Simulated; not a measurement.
# Pt7Sb4Sc3, a composed functional: a self-consistent calculation at fixed positions

Program: an electronic-structure code (development build), plane waves with its own PAW datasets. The cell is a known structure type with other elements put in, at an estimated volume. It was generated, and needn't be a real material.

## Input

Lengths are in Å, energies in eV and positions fractional. Keys for the starting density, mixing and convergence are left out.

```yaml
crystal:
  lattice:
    - [0.0, 4.185396, 0.0]
    - [8.033198, -2.092698, 0.0]
    - [-1.702989, 2.092698, -7.88446]
  atoms:
    - { symbol: Pt, position: [0.01438, 0.70719, 0.67843] }
    - { symbol: Pt, position: [0.98562, 0.29281, 0.32157] }
    - { symbol: Sb, position: [0.17082, 0.31664, 0.975] }
    - { symbol: Sb, position: [0.82918, 0.68336, 0.025] }
    - { symbol: Pt, position: [0.37646, 0.59916, 0.84624] }
    - { symbol: Pt, position: [0.62354, 0.40084, 0.15376] }
    - { symbol: Sc, position: [0.17458, 0.66246, 0.3133] }
    - { symbol: Sc, position: [0.82542, 0.33754, 0.6867] }
    - { symbol: Pt, position: [0.5, 0.5, 0.5] }
    - { symbol: Sc, position: [0.5, 0.0, 0.0] }
    - { symbol: Sb, position: [0.36204, 0.13328, 0.4092] }
    - { symbol: Sb, position: [0.63796, 0.86672, 0.5908] }
    - { symbol: Pt, position: [0.16957, 0.06637, 0.72723] }
    - { symbol: Pt, position: [0.83043, 0.93363, 0.27277] }
kpoints:
  mp_grid: { grid: [5, 3, 3], shift: [0.0, 0.5, 0.5] }
magnetization:
  spin_polarized: false
scf:
  occupations: { method: fermi_dirac }
  lower_state_search: "off"
hamiltonian:
  pseudopotentials: { kind: paw }
  xc: { exchange: { slater: 0.81, rpbe: 0.19 }, correlation: lda }
basis:
  ecutwfc: 420
```

## Result

- Free energy: -118049.8708 eV per cell, -8432.1336 eV per atom (its zero depends on the PAW datasets)
- Energy extrapolated to zero smearing: -118049.7636 eV per cell
- Valence electrons: 219
- k-points at the start of the run: 23
- Spin: not polarised

Electrons near each atom are the smooth valence density's integral over a sphere (radii in Å: Pt 1.40, Sb 1.40, Sc 1.40). The spheres may overlap, only waves up to 11 Å⁻¹ are summed, and the values aren't ionic charges.

| Atom | Electrons |
|---|---|
| Pt 1 | 17.18 |
| Pt 2 | 17.18 |
| Sb 3 | 13.47 |
| Sb 4 | 13.47 |
| Pt 5 | 17.27 |
| Pt 6 | 17.27 |
| Sc 7 | 9.46 |
| Sc 8 | 9.46 |
| Pt 9 | 17.03 |
| Sc 10 | 9.32 |
| Sb 11 | 13.34 |
| Sb 12 | 13.34 |
| Pt 13 | 17.18 |
| Pt 14 | 17.18 |

Long-wave Fourier components of the smooth valence density, as its integral over the cell times exp(-iG·r), in electrons:

| h k l | d, Å | Re | Im |
|---|---|---|---|
| 0 0 1 | 7.885 | -10.7 | 0.00 |
| 0 1 0 | 7.852 | -15.4 | 0.00 |
| 0 1 -1 | 6.264 | 11.0 | 0.00 |
| 0 1 1 | 5.056 | -31.2 | 0.00 |
| 1 0 0 | 3.970 | 2.90 | 0.00 |
| 1 -1 1 | 3.970 | 2.90 | 0.00 |
| 0 0 2 | 3.942 | -12.0 | 0.00 |
| 0 2 0 | 3.926 | 1.06 | 0.00 |
| 1 0 1 | 3.867 | 22.6 | 0.00 |
| 1 -1 0 | 3.867 | 22.6 | 0.00 |
| 0 1 -2 | 3.865 | -27.2 | 0.00 |
| 0 2 -1 | 3.854 | -28.7 | 0.00 |
| 1 0 -1 | 3.293 | -19.1 | 0.00 |
| 1 -1 2 | 3.293 | -19.1 | 0.00 |

This state isn't known to be the ground state.
